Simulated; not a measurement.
# Tl12Ti, PBEsol: a self-consistent calculation at fixed positions

Program: an electronic-structure code (development build), plane waves with its own PAW datasets. The system is an isolated atom, molecule or cluster in a periodic box.

## Input

Lengths are in Å, energies in eV and positions fractional. Keys for the starting density, mixing and convergence are left out.

```yaml
crystal:
  lattice:
    - [13.739916, 0.0, 0.0]
    - [0.0, 13.855789, 0.0]
    - [0.0, 0.0, 13.191264]
  atoms:
    - { symbol: Tl, position: [0.459070145, 0.685245586, 0.471969769] }
    - { symbol: Tl, position: [0.555886925, 0.5844745, 0.330610527] }
    - { symbol: Tl, position: [0.592857113, 0.629323236, 0.600612028] }
    - { symbol: Tl, position: [0.682591168, 0.532661027, 0.471181186] }
    - { symbol: Tl, position: [0.371272172, 0.546599037, 0.370947845] }
    - { symbol: Tl, position: [0.402785135, 0.598162256, 0.638903908] }
    - { symbol: Tl, position: [0.317408832, 0.468111898, 0.54233247] }
    - { symbol: Tl, position: [0.588948913, 0.402184316, 0.372166609] }
    - { symbol: Tl, position: [0.409035246, 0.370853765, 0.406051414] }
    - { symbol: Ti, position: [0.499273246, 0.499485161, 0.497356255] }
    - { symbol: Tl, position: [0.630958879, 0.454309634, 0.636714059] }
    - { symbol: Tl, position: [0.440869013, 0.415074618, 0.669389473] }
    - { symbol: Tl, position: [0.534582334, 0.314754414, 0.53968336] }
kpoints:
  mp_grid: { grid: [1, 1, 1], shift: [0.0, 0.0, 0.0] }
magnetization:
  spin_polarized: false
scf:
  occupations: { method: gaussian, width: 0.0102 }
  lower_state_search: "off"
hamiltonian:
  pseudopotentials: { kind: paw }
  xc: pbesol
basis:
  ecutwfc: 420
```

## Result

- Free energy: -137991.4738 eV per cell, -10614.7288 eV per atom (its zero depends on the PAW datasets)
- Energy extrapolated to zero smearing: -137991.4729 eV per cell
- Valence electrons: 168
- k-points at the start of the run: 1
- Spin: not polarised

Electrons near each atom are the smooth valence density's integral over a sphere (radii in Å: Tl 1.40, Ti 1.40). The spheres may overlap, only waves up to 11 Å⁻¹ are summed, and the values aren't ionic charges.

| Atom | Electrons |
|---|---|
| Tl 1 | 11.68 |
| Tl 2 | 11.68 |
| Tl 3 | 11.80 |
| Tl 4 | 11.82 |
| Tl 5 | 11.78 |
| Tl 6 | 11.74 |
| Tl 7 | 11.85 |
| Tl 8 | 11.81 |
| Tl 9 | 11.85 |
| Ti 10 | 12.29 |
| Tl 11 | 11.75 |
| Tl 12 | 11.77 |
| Tl 13 | 11.73 |

Long-wave Fourier components of the smooth valence density, as its integral over the cell times exp(-iG·r), in electrons:

| h k l | d, Å | Re | Im |
|---|---|---|---|
| 0 1 0 | 13.856 | -130 | 0.10 |
| 1 0 0 | 13.740 | -129 | -1.06 |
| 0 0 1 | 13.191 | -126 | 3.22 |
| 1 1 0 | 9.756 | 95.8 | 0.90 |
| 1 -1 0 | 9.756 | 96.6 | 0.41 |
| 0 1 1 | 9.554 | 97.3 | -2.11 |
| 0 1 -1 | 9.554 | 94.9 | 2.41 |
| 1 0 1 | 9.516 | 96.4 | -0.99 |
| 1 0 -1 | 9.516 | 95.4 | 2.48 |
| 1 1 1 | 7.844 | -71.9 | 0.29 |
| 1 1 -1 | 7.844 | -66.8 | -1.89 |
| 1 -1 1 | 7.844 | -70.2 | 0.90 |
| 1 -1 -1 | 7.844 | -70.9 | -0.88 |
| 0 2 0 | 6.928 | 52.3 | -0.13 |

This state isn't known to be the ground state.
